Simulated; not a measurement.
# Ti4Re2B4Sn2P4Cd2, PBE: a self-consistent calculation at fixed positions

Program: an electronic-structure code (development build), plane waves with its own PAW datasets. The cell is a stack of two films. It was generated, and needn't be a real material.

## Input

Lengths are in Å, energies in eV and positions fractional. Keys for the starting density, mixing and convergence are left out.

```yaml
crystal:
  lattice:
    - [5.834912, 0.099519, -0.262551]
    - [0.099519, 6.392447, 0.201335]
    - [-0.429841, 0.32962, 9.389298]
  atoms:
    - { symbol: Ti, position: [0.621457, 0.589101, 0.08286] }
    - { symbol: Ti, position: [0.76965, 0.090037, 0.080104] }
    - { symbol: Ti, position: [0.259258, 0.238517, 0.082894] }
    - { symbol: Ti, position: [0.135084, 0.716727, 0.079878] }
    - { symbol: Re, position: [0.469645, 0.893916, 0.254085] }
    - { symbol: Re, position: [0.957578, 0.403087, 0.24789] }
    - { symbol: B, position: [0.854185, 0.799616, 0.25487] }
    - { symbol: B, position: [0.569939, 0.292305, 0.250192] }
    - { symbol: B, position: [0.062633, 0.017899, 0.246514] }
    - { symbol: B, position: [0.341752, 0.522771, 0.250856] }
    - { symbol: Sn, position: [0.11408, 0.680318, 0.423344] }
    - { symbol: Sn, position: [0.125391, 0.18219, 0.72821] }
    - { symbol: P, position: [0.383856, 0.913696, 0.877846] }
    - { symbol: P, position: [0.387608, 0.428757, 0.579871] }
    - { symbol: P, position: [0.876134, 0.43613, 0.882654] }
    - { symbol: P, position: [0.85067, 0.917211, 0.588016] }
    - { symbol: Cd, position: [0.638588, 0.191232, 0.426325] }
    - { symbol: Cd, position: [0.61883, 0.678873, 0.735481] }
kpoints:
  mp_grid: { grid: [3, 3, 2], shift: [0.0, 0.5, 0.5] }
magnetization:
  spin_polarized: false
scf:
  occupations: { method: fermi_dirac }
  lower_state_search: "off"
hamiltonian:
  pseudopotentials: { kind: paw }
  xc: pbe
basis:
  ecutwfc: 420
```

## Result

- Free energy: -63932.4521 eV per cell, -3551.8029 eV per atom (its zero depends on the PAW datasets)
- Energy extrapolated to zero smearing: -63932.2407 eV per cell
- Valence electrons: 178
- k-points at the start of the run: 9
- Spin: not polarised

Electrons near each atom are the smooth valence density's integral over a sphere (radii in Å: Ti 1.40, Re 1.40, B 1.15, Sn 1.40, P 1.39, Cd 1.40). The spheres may overlap, only waves up to 11 Å⁻¹ are summed, and the values aren't ionic charges.

| Atom | Electrons |
|---|---|
| Ti 1 | 10.94 |
| Ti 2 | 10.86 |
| Ti 3 | 10.86 |
| Ti 4 | 10.92 |
| Re 5 | 13.57 |
| Re 6 | 13.71 |
| B 7 | 2.91 |
| B 8 | 3.46 |
| B 9 | 2.74 |
| B 10 | 2.81 |
| Sn 11 | 12.48 |
| Sn 12 | 12.19 |
| P 13 | 4.44 |
| P 14 | 4.40 |
| P 15 | 4.44 |
| P 16 | 4.42 |
| Cd 17 | 19.33 |
| Cd 18 | 18.93 |

Long-wave Fourier components of the smooth valence density, as its integral over the cell times exp(-iG·r), in electrons:

| h k l | d, Å | Re | Im |
|---|---|---|---|
| 0 0 1 | 9.345 | 5.71 | -33.2 |
| 0 1 0 | 6.378 | -3.61 | 0.56 |
| 1 0 0 | 5.814 | -8.04 | 10.5 |
| 0 1 1 | 5.446 | -10.8 | 2.69 |
| 1 0 -1 | 5.154 | 4.70 | -2.10 |
| 0 1 -1 | 5.107 | 5.07 | 7.12 |
| 1 0 1 | 4.744 | 2.33 | -9.70 |
| 0 0 2 | 4.672 | -19.4 | -15.2 |
| 1 1 0 | 4.379 | -4.94 | -8.54 |
| 1 -1 0 | 4.219 | -9.80 | 8.32 |
| 1 -1 -1 | 4.019 | 21.0 | -40.6 |
| 1 1 -1 | 3.999 | -32.6 | -17.4 |
| 1 1 1 | 3.932 | 18.3 | -26.6 |
| 0 1 2 | 3.899 | 6.57 | -6.67 |

This state isn't known to be the ground state.
